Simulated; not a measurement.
# Lu2Sr2Cu2S6, a composed functional: a self-consistent calculation at fixed positions

Program: an electronic-structure code (development build), plane waves with its own PAW datasets. The cell is a slab in vacuum. It was generated, and needn't be a real material.

## Input

Lengths are in Å, energies in eV and positions fractional. Keys for the starting density, mixing and convergence are left out.

```yaml
crystal:
  lattice:
    - [6.897815, 0.0, 0.0]
    - [1.028296, -3.837873, 0.0]
    - [0.0, 0.0, 25.44896989]
  atoms:
    - { symbol: Lu, position: [0.980029, 0.018439, 0.63769516] }
    - { symbol: Lu, position: [0.0239, 0.021061, 0.43411807] }
    - { symbol: Sr, position: [0.473143, 0.799356, 0.53175025] }
    - { symbol: Sr, position: [0.507333, 0.215216, 0.34557461] }
    - { symbol: Cu, position: [0.064715, 0.467854, 0.5383829] }
    - { symbol: Cu, position: [0.902219, 0.501524, 0.34129463] }
    - { symbol: S, position: [0.316583, 0.336326, 0.61271316] }
    - { symbol: S, position: [0.687304, 0.684654, 0.40850117] }
    - { symbol: S, position: [0.708259, 0.615756, 0.66599827] }
    - { symbol: S, position: [0.284427, 0.387054, 0.45589265] }
    - { symbol: S, position: [0.864424, 0.044755, 0.53740211] }
    - { symbol: S, position: [0.170876, 0.835923, 0.33400173] }
kpoints:
  mp_grid: { grid: [3, 5, 1], shift: [0.0, 0.5, 0.0] }
magnetization:
  spin_polarized: false
scf:
  occupations: { method: fermi_dirac }
  lower_state_search: "off"
hamiltonian:
  pseudopotentials: { kind: paw }
  xc: { exchange: r2scan, correlation: pbe }
efield:
  axis: 3
  dipole_correction: true
  amplitude: 0.017
basis:
  ecutwfc: 500
```

## Result

- Free energy: -55306.1218 eV per cell, -4608.8435 eV per atom (its zero depends on the PAW datasets)
- Energy extrapolated to zero smearing: -55306.0671 eV per cell
- Valence electrons: 144
- k-points at the start of the run: 8
- Spin: not polarised

Electrons near each atom are the smooth valence density's integral over a sphere (radii in Å: Lu 1.40, Sr 1.40, Cu 1.40, S 1.32). The spheres may overlap, only waves up to 11 Å⁻¹ are summed, and the values aren't ionic charges.

| Atom | Electrons |
|---|---|
| Lu 1 | 22.63 |
| Lu 2 | 22.69 |
| Sr 3 | 7.97 |
| Sr 4 | 8.04 |
| Cu 5 | 18.50 |
| Cu 6 | 18.35 |
| S 7 | 5.26 |
| S 8 | 5.43 |
| S 9 | 5.19 |
| S 10 | 5.45 |
| S 11 | 5.45 |
| S 12 | 5.33 |

Long-wave Fourier components of the smooth valence density, as its integral over the cell times exp(-iG·r), in electrons:

| h k l | d, Å | Re | Im |
|---|---|---|---|
| 0 0 1 | 25.449 | -110 | -8.16 |
| 0 0 2 | 12.725 | 34.3 | 7.34 |
| 0 0 3 | 8.483 | 25.1 | 1.01 |
| 1 0 0 | 6.663 | 58.9 | 1.02 |
| 1 0 1 | 6.446 | -43.5 | 6.06 |
| 1 0 -1 | 6.446 | -48.0 | 2.11 |
| 0 0 4 | 6.362 | -33.6 | -6.96 |
| 1 0 2 | 5.903 | 11.4 | -16.9 |
| 1 0 -2 | 5.903 | 20.3 | -11.6 |
| 1 0 3 | 5.240 | 14.8 | 19.0 |
| 1 0 -3 | 5.240 | 5.48 | 18.8 |
| 0 0 5 | 5.090 | 4.49 | 4.05 |
| 1 0 4 | 4.601 | -18.8 | -6.18 |
| 1 0 -4 | 4.601 | -16.0 | -18.8 |

This state isn't known to be the ground state.
